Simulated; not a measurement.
# S8Bi8Cl8, r2SCAN: a self-consistent calculation at fixed positions

Program: an electronic-structure code (development build), plane waves with its own PAW datasets. The cell is strained, with displaced atoms. It was generated, and needn't be a real material.

## Input

Lengths are in Å, energies in eV and positions fractional. Keys for the starting density, mixing and convergence are left out.

```yaml
crystal:
  lattice:
    - [7.630696, 4.148107, 0.023566]
    - [0.117419, 8.068435, 0.094724]
    - [-0.030677, 0.118444, 9.622923]
  atoms:
    - { symbol: S, position: [0.805146, 0.234772, 0.955162] }
    - { symbol: S, position: [0.775306, 0.753183, 0.950652] }
    - { symbol: S, position: [0.712092, 0.045721, 0.454776] }
    - { symbol: S, position: [0.65019, 0.558782, 0.467326] }
    - { symbol: S, position: [0.310851, 0.442034, 0.563743] }
    - { symbol: S, position: [0.284914, 0.998101, 0.534639] }
    - { symbol: S, position: [0.203951, 0.244297, 0.038917] }
    - { symbol: S, position: [0.201282, 0.788116, 0.04466] }
    - { symbol: Bi, position: [0.126657, 0.082236, 0.814002] }
    - { symbol: Bi, position: [0.178894, 0.536046, 0.864229] }
    - { symbol: Bi, position: [0.39575, 0.204461, 0.35429] }
    - { symbol: Bi, position: [0.343472, 0.728232, 0.334502] }
    - { symbol: Bi, position: [0.615412, 0.284439, 0.635313] }
    - { symbol: Bi, position: [0.651161, 0.777636, 0.672612] }
    - { symbol: Bi, position: [0.819183, 0.470679, 0.096416] }
    - { symbol: Bi, position: [0.91197, 0.888396, 0.111617] }
    - { symbol: Cl, position: [0.456246, 0.445946, 0.200792] }
    - { symbol: Cl, position: [0.545399, 0.848828, 0.219635] }
    - { symbol: Cl, position: [0.958414, 0.382967, 0.719272] }
    - { symbol: Cl, position: [0.964922, 0.895373, 0.671421] }
    - { symbol: Cl, position: [0.997842, 0.101159, 0.292826] }
    - { symbol: Cl, position: [0.040731, 0.615757, 0.307463] }
    - { symbol: Cl, position: [0.518084, 0.120585, 0.808056] }
    - { symbol: Cl, position: [0.488359, 0.609883, 0.797699] }
kpoints:
  mp_grid: { grid: [3, 3, 2], shift: [0.5, 0.5, 0.5] }
magnetization:
  spin_polarized: false
scf:
  occupations: { method: gaussian, width: 0.0796 }
  lower_state_search: "off"
hamiltonian:
  pseudopotentials: { kind: paw }
  xc: r2scan
basis:
  ecutwfc: 500
```

## Result

- Free energy: -115213.9681 eV per cell, -4800.5820 eV per atom (its zero depends on the PAW datasets)
- Energy extrapolated to zero smearing: -115213.9681 eV per cell
- Valence electrons: 224
- k-points at the start of the run: 9
- Spin: not polarised

Electrons near each atom are the smooth valence density's integral over a sphere (radii in Å: S 1.32, Bi 1.40, Cl 1.28). The spheres may overlap, only waves up to 11 Å⁻¹ are summed, and the values aren't ionic charges.

| Atom | Electrons |
|---|---|
| S 1 | 5.40 |
| S 2 | 5.42 |
| S 3 | 5.36 |
| S 4 | 5.31 |
| S 5 | 5.41 |
| S 6 | 5.22 |
| S 7 | 5.18 |
| S 8 | 5.45 |
| Bi 9 | 12.70 |
| Bi 10 | 12.50 |
| Bi 11 | 12.67 |
| Bi 12 | 12.69 |
| Bi 13 | 12.92 |
| Bi 14 | 12.56 |
| Bi 15 | 12.71 |
| Bi 16 | 12.86 |
| Cl 17 | 6.36 |
| Cl 18 | 6.26 |
| Cl 19 | 6.37 |
| Cl 20 | 6.20 |
| Cl 21 | 6.21 |
| Cl 22 | 6.22 |
| Cl 23 | 6.31 |
| Cl 24 | 6.26 |

Long-wave Fourier components of the smooth valence density, as its integral over the cell times exp(-iG·r), in electrons:

| h k l | d, Å | Re | Im |
|---|---|---|---|
| 0 0 1 | 9.621 | 4.30 | 6.40 |
| 1 0 0 | 7.569 | -5.24 | -0.64 |
| 1 1 0 | 7.207 | 5.66 | 4.43 |
| 0 1 0 | 7.031 | -2.05 | 4.07 |
| 1 0 -1 | 5.969 | 42.6 | 1.27 |
| 1 0 1 | 5.929 | 28.5 | 4.76 |
| 1 1 1 | 5.819 | 1.01 | -8.96 |
| 0 1 1 | 5.744 | 3.83 | 6.15 |
| 1 1 -1 | 5.718 | -5.16 | 0.87 |
| 0 1 -1 | 5.612 | -18.6 | 6.31 |
| 0 0 2 | 4.810 | -23.9 | -1.23 |
| 2 1 0 | 4.336 | 10.7 | -8.42 |
| 1 -1 0 | 4.222 | 12.3 | -3.14 |
| 1 0 -2 | 4.073 | -34.4 | 14.0 |

This state isn't known to be the ground state.
